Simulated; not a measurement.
# SbNaF6, a composed functional: a self-consistent calculation at fixed positions

Program: an electronic-structure code (development build), plane waves with its own PAW datasets. The cell is strained, with displaced atoms. It was generated, and needn't be a real material.

## Input

Lengths are in Å, energies in eV and positions fractional. Keys for the starting density, mixing and convergence are left out.

```yaml
crystal:
  lattice:
    - [0.0176, 4.143924, 4.101995]
    - [4.122064, 0.026903, 4.092692]
    - [4.13351, 4.146068, 0.015457]
  atoms:
    - { symbol: Sb, position: [0.030119, 0.970598, 0.997013] }
    - { symbol: Na, position: [0.47085, 0.501643, 0.517293] }
    - { symbol: F, position: [0.767879, 0.270725, 0.211799] }
    - { symbol: F, position: [0.234187, 0.789295, 0.221803] }
    - { symbol: F, position: [0.258278, 0.778903, 0.719507] }
    - { symbol: F, position: [0.763879, 0.202515, 0.783262] }
    - { symbol: F, position: [0.23639, 0.230582, 0.777317] }
    - { symbol: F, position: [0.765693, 0.772124, 0.253599] }
kpoints:
  mp_grid: { grid: [4, 4, 4], shift: [0.0, 0.5, 0.0] }
magnetization:
  spin_polarized: false
scf:
  occupations: { method: fermi_dirac, width: 0.0193 }
  lower_state_search: "off"
hamiltonian:
  pseudopotentials: { kind: paw }
  xc: { exchange: r2scan, correlation: pbesol }
basis:
  ecutwfc: 500
```

## Result

- Free energy: -12870.0384 eV per cell, -1608.7548 eV per atom (its zero depends on the PAW datasets)
- Energy extrapolated to zero smearing: -12870.0384 eV per cell
- Valence electrons: 66
- k-points at the start of the run: 32
- Spin: not polarised

Electrons near each atom are the smooth valence density's integral over a sphere (radii in Å: Sb 1.40, Na 1.40, F 0.96). The spheres may overlap, only waves up to 11 Å⁻¹ are summed, and the values aren't ionic charges.

| Atom | Electrons |
|---|---|
| Sb 1 | 13.95 |
| Na 2 | 8.63 |
| F 3 | 6.72 |
| F 4 | 6.85 |
| F 5 | 6.77 |
| F 6 | 6.74 |
| F 7 | 6.79 |
| F 8 | 6.77 |

Long-wave Fourier components of the smooth valence density, as its integral over the cell times exp(-iG·r), in electrons:

| h k l | d, Å | Re | Im |
|---|---|---|---|
| 1 1 1 | 4.773 | 5.88 | -0.59 |
| 0 0 1 | 4.749 | 7.32 | 0.97 |
| 1 0 0 | 4.746 | 6.25 | -3.36 |
| 0 1 0 | 4.731 | 8.83 | 1.96 |
| 1 0 1 | 4.131 | 30.5 | -0.69 |
| 0 1 1 | 4.119 | 29.8 | -0.72 |
| 1 1 0 | 4.090 | 29.8 | -1.16 |
| 1 1 2 | 2.927 | 4.30 | -4.36 |
| 2 1 1 | 2.915 | 4.22 | 0.05 |
| 1 -1 0 | 2.907 | 4.21 | -2.40 |
| 1 2 1 | 2.904 | 4.26 | 5.65 |
| 1 0 -1 | 2.900 | 4.27 | 2.62 |
| 0 1 -1 | 2.898 | 4.75 | -3.22 |
| 2 1 2 | 2.498 | 0.06 | -2.37 |

This state isn't known to be the ground state.
